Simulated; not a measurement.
# Li6Sm2Bi4, PBE: a self-consistent calculation at fixed positions

Program: an electronic-structure code (development build), plane waves with its own PAW datasets. The cell is a known structure type with other elements put in, at an estimated volume. It was generated, and needn't be a real material.

## Input

Lengths are in Å, energies in eV and positions fractional. Keys for the starting density, mixing and convergence are left out.

```yaml
crystal:
  lattice:
    - [2.30340169, 3.98960672, 7.33790303]
    - [-2.30340169, 3.98960672, 0.0]
    - [2.30340169, 3.98960672, -7.33790303]
  atoms:
    - { symbol: Li, position: [0.48715, 0.3334, 0.84615], spin: 0.0 }
    - { symbol: Li, position: [0.98715, 0.3334, 0.34615], spin: 0.0 }
    - { symbol: Li, position: [0.01285, 0.6666, 0.65385], spin: 0.0 }
    - { symbol: Li, position: [0.51285, 0.6666, 0.15385], spin: 0.0 }
    - { symbol: Li, position: [0.25, 0.0, 0.75], spin: 0.0 }
    - { symbol: Li, position: [0.75, 0.0, 0.25], spin: 0.0 }
    - { symbol: Sm, position: [0.0, 0.0, 0.0], spin: 5.0 }
    - { symbol: Sm, position: [0.5, 0.0, 0.5], spin: -5.0 }
    - { symbol: Bi, position: [0.29196, 0.3334, 0.04134], spin: 0.0 }
    - { symbol: Bi, position: [0.79196, 0.3334, 0.54134], spin: 0.0 }
    - { symbol: Bi, position: [0.20804, 0.6666, 0.45866], spin: 0.0 }
    - { symbol: Bi, position: [0.70804, 0.6666, 0.95866], spin: 0.0 }
kpoints:
  mp_grid: { grid: [3, 5, 3], shift: [0.5, 0.0, 0.5] }
magnetization:
  spin_polarized: true
scf:
  occupations: { method: fermi_dirac, width: 0.0866 }
hamiltonian:
  pseudopotentials: { kind: paw }
  xc: pbe
basis:
  ecutwfc: 420
```

## Result

- Free energy: -67311.4635 eV per cell, -5609.2886 eV per atom (its zero depends on the PAW datasets)
- Energy extrapolated to zero smearing: -67311.2611 eV per cell
- Valence electrons: 110
- k-points at the start of the run: 23
- Spin: collinear
- Total spin moment of the cell: about 0.0 μB

Electrons near each atom are the smooth valence density's integral over a sphere (radii in Å: Li 1.40, Sm 1.40, Bi 1.40). The spheres may overlap, only waves up to 11 Å⁻¹ are summed, and the values aren't ionic charges. The spin moments are the program's own, from other spheres that don't overlap.

| Atom | Electrons | Spin moment, μB |
|---|---|---|
| Li 1 | 2.81 | -0.01 |
| Li 2 | 2.81 | 0.01 |
| Li 3 | 2.81 | 0.01 |
| Li 4 | 2.81 | -0.01 |
| Li 5 | 2.56 | 0.00 |
| Li 6 | 2.56 | 0.00 |
| Sm 7 | 13.72 | 5.57 |
| Sm 8 | 13.72 | -5.58 |
| Bi 9 | 13.04 | -0.02 |
| Bi 10 | 13.04 | 0.02 |
| Bi 11 | 13.04 | 0.02 |
| Bi 12 | 13.04 | -0.02 |

Long-wave Fourier components of the smooth valence density, as its integral over the cell times exp(-iG·r), in electrons:

| h k l | d, Å | Re | Im |
|---|---|---|---|
| 1 0 -1 | 7.338 | 15.9 | 0.00 |
| 0 1 0 | 3.990 | 1.19 | 0.00 |
| 1 0 1 | 3.990 | 1.22 | 0.00 |
| 1 1 1 | 3.990 | 1.21 | 0.00 |
| 2 0 -2 | 3.669 | -15.5 | 0.00 |
| 0 0 2 | 3.505 | 45.1 | 0.00 |
| 1 1 -1 | 3.505 | -8.05 | 0.00 |
| 1 -1 -1 | 3.505 | 45.1 | 0.00 |
| 2 0 0 | 3.505 | -8.06 | 0.00 |
| 0 1 2 | 3.505 | -8.07 | 0.00 |
| 2 1 0 | 3.505 | 45.1 | 0.00 |
| 1 0 -3 | 2.701 | 39.5 | 0.00 |
| 2 1 -2 | 2.701 | 27.9 | 0.00 |
| 2 -1 -2 | 2.701 | 39.5 | 0.00 |

This state isn't known to be the ground state. An open f shell has many self-consistent states, and a run often ends in a higher one.
